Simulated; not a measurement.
# Br2Li2O4H8, RPBE: a self-consistent calculation at fixed positions

Program: an electronic-structure code (development build), plane waves with its own PAW datasets. The cell is strained, with displaced atoms. It was generated, and needn't be a real material.

## Input

Lengths are in Å, energies in eV and positions fractional. Keys for the starting density, mixing and convergence are left out.

```yaml
crystal:
  lattice:
    - [5.44679, -0.01901, 0.017028]
    - [2.698323, 5.958344, 0.002818]
    - [0.919893, 2.773557, 5.925445]
  atoms:
    - { symbol: Br, position: [0.251191, 0.133122, 0.225738] }
    - { symbol: Br, position: [0.753318, 0.862345, 0.779683] }
    - { symbol: Li, position: [0.325915, 0.379004, 0.473752] }
    - { symbol: Li, position: [0.692223, 0.619682, 0.506092] }
    - { symbol: O, position: [0.003513, 0.712851, 0.288046] }
    - { symbol: O, position: [0.007216, 0.279474, 0.692677] }
    - { symbol: O, position: [0.610112, 0.498223, 0.277591] }
    - { symbol: O, position: [0.397481, 0.52024, 0.694944] }
    - { symbol: H, position: [0.977767, 0.881972, 0.303268] }
    - { symbol: H, position: [0.017964, 0.153491, 0.675881] }
    - { symbol: H, position: [0.812056, 0.375724, 0.295861] }
    - { symbol: H, position: [0.19801, 0.62608, 0.706051] }
    - { symbol: H, position: [0.595677, 0.611733, 0.146384] }
    - { symbol: H, position: [0.418845, 0.388404, 0.860283] }
    - { symbol: H, position: [0.990589, 0.793176, 0.109845] }
    - { symbol: H, position: [0.033773, 0.211469, 0.876733] }
kpoints:
  mp_grid: { grid: [4, 4, 3], shift: [0.0, 0.0, 0.0] }
magnetization:
  spin_polarized: false
scf:
  occupations: { method: tetrahedron }
  lower_state_search: "off"
hamiltonian:
  pseudopotentials: { kind: paw }
  xc: rpbe
basis:
  ecutwfc: 420
```

## Result

- Free energy: -8401.2531 eV per cell, -525.0783 eV per atom (its zero depends on the PAW datasets)
- Valence electrons: 52
- k-points at the start of the run: 26
- Spin: not polarised

Electrons near each atom are the smooth valence density's integral over a sphere (radii in Å: Br 1.40, Li 1.40, O 0.95, H 0.66). The spheres may overlap, only waves up to 11 Å⁻¹ are summed, and the values aren't ionic charges.

| Atom | Electrons |
|---|---|
| Br 1 | 6.09 |
| Br 2 | 6.11 |
| Li 3 | 2.84 |
| Li 4 | 2.90 |
| O 5 | 5.83 |
| O 6 | 6.02 |
| O 7 | 6.09 |
| O 8 | 5.91 |
| H 9 | 0.76 |
| H 10 | 1.40 |
| H 11 | 0.87 |
| H 12 | 0.90 |
| H 13 | 1.44 |
| H 14 | 0.89 |
| H 15 | 0.85 |
| H 16 | 0.76 |

Long-wave Fourier components of the smooth valence density, as its integral over the cell times exp(-iG·r), in electrons:

| h k l | d, Å | Re | Im |
|---|---|---|---|
| 0 0 1 | 5.925 | -8.10 | -0.77 |
| 0 1 0 | 5.406 | -10.6 | 0.61 |
| 0 1 1 | 5.252 | 10.6 | 1.26 |
| 1 0 0 | 4.964 | 2.58 | -0.08 |
| 1 1 0 | 4.679 | -0.49 | -0.77 |
| 1 1 1 | 4.428 | -3.46 | 0.66 |
| 1 0 -1 | 3.899 | 1.03 | 0.51 |
| 1 0 1 | 3.717 | 0.08 | 0.65 |
| 0 1 -1 | 3.349 | 2.05 | 0.01 |
| 0 1 2 | 3.240 | -1.25 | 0.29 |
| 1 1 -1 | 3.205 | -0.62 | 0.26 |
| 1 2 1 | 3.193 | 3.74 | -0.72 |
| 1 -1 -1 | 3.121 | 17.1 | -1.00 |
| 1 -1 0 | 3.102 | 14.5 | 0.06 |

This state isn't known to be the ground state.
